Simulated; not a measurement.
# In2Sb4S8Br2, a composed functional: a self-consistent calculation at fixed positions

Program: an electronic-structure code (development build), plane waves with its own PAW datasets. The cell is a known structure type with other elements put in, at an estimated volume, with no exact symmetry. It was generated, and needn't be a real material.

## Input

Lengths are in Å, energies in eV and positions fractional. Keys for the starting density, mixing and convergence are left out.

```yaml
crystal:
  lattice:
    - [-0.00907677, 3.8766948, -0.00976686]
    - [10.15588311, -1.96202676, 0.03259883]
    - [-4.47250578, 1.97442917, -10.13778133]
  atoms:
    - { symbol: In, position: [0.297061, 0.114814, 0.430308] }
    - { symbol: In, position: [0.696042, 0.909936, 0.570082] }
    - { symbol: Sb, position: [0.039783, 0.316872, 0.227109] }
    - { symbol: Sb, position: [0.941555, 0.682944, 0.781224] }
    - { symbol: Sb, position: [0.697461, 0.31118, 0.913516] }
    - { symbol: Sb, position: [0.340184, 0.671396, 0.074058] }
    - { symbol: S, position: [0.209352, 0.075047, 0.662169] }
    - { symbol: S, position: [0.75968, 0.91379, 0.348042] }
    - { symbol: S, position: [0.305497, 0.504639, 0.874634] }
    - { symbol: S, position: [0.669788, 0.483775, 0.124589] }
    - { symbol: S, position: [0.082109, 0.16284, 0.973274] }
    - { symbol: S, position: [0.907282, 0.816305, 0.014091] }
    - { symbol: S, position: [0.495213, 0.156539, 0.230116] }
    - { symbol: S, position: [0.516868, 0.875402, 0.786815] }
    - { symbol: Br, position: [0.884182, 0.303584, 0.506628] }
    - { symbol: Br, position: [0.098445, 0.67314, 0.473221] }
kpoints:
  mp_grid: { grid: [5, 2, 2], shift: [0.0, 0.0, 0.5] }
magnetization:
  spin_polarized: false
scf:
  occupations: { method: fermi_dirac }
  lower_state_search: "off"
hamiltonian:
  pseudopotentials: { kind: paw }
  xc: { exchange: r2scan, correlation: pbe }
basis:
  ecutwfc: 500
```

## Result

- Free energy: -50056.9240 eV per cell, -3128.5577 eV per atom (its zero depends on the PAW datasets)
- Energy extrapolated to zero smearing: -50056.9239 eV per cell
- Valence electrons: 148
- k-points at the start of the run: 10
- Spin: not polarised

Electrons near each atom are the smooth valence density's integral over a sphere (radii in Å: In 1.40, Sb 1.40, S 1.32, Br 1.40). The spheres may overlap, only waves up to 11 Å⁻¹ are summed, and the values aren't ionic charges.

| Atom | Electrons |
|---|---|
| In 1 | 11.40 |
| In 2 | 11.43 |
| Sb 3 | 12.89 |
| Sb 4 | 12.88 |
| Sb 5 | 12.99 |
| Sb 6 | 13.12 |
| S 7 | 5.40 |
| S 8 | 5.34 |
| S 9 | 5.56 |
| S 10 | 5.46 |
| S 11 | 5.25 |
| S 12 | 5.39 |
| S 13 | 5.45 |
| S 14 | 5.23 |
| Br 15 | 6.23 |
| Br 16 | 6.11 |

Long-wave Fourier components of the smooth valence density, as its integral over the cell times exp(-iG·r), in electrons:

| h k l | d, Å | Re | Im |
|---|---|---|---|
| 0 0 1 | 10.121 | 9.17 | 0.59 |
| 0 1 0 | 9.277 | 1.76 | -2.83 |
| 0 1 -1 | 8.861 | -10.5 | -0.21 |
| 0 1 1 | 5.771 | -46.7 | 4.33 |
| 0 1 -2 | 5.474 | -7.86 | 1.62 |
| 0 2 -1 | 5.067 | -14.9 | -2.92 |
| 0 0 2 | 5.060 | 10.1 | 5.24 |
| 0 2 0 | 4.639 | -24.3 | -2.88 |
| 0 2 -2 | 4.431 | -1.03 | 1.93 |
| 0 1 2 | 3.836 | 18.0 | 1.22 |
| 1 -1 1 | 3.792 | 9.13 | 0.21 |
| 1 0 0 | 3.782 | 8.67 | 2.73 |
| 0 2 1 | 3.688 | -14.2 | 1.50 |
| 0 1 -3 | 3.687 | -18.9 | 0.02 |

This state isn't known to be the ground state.
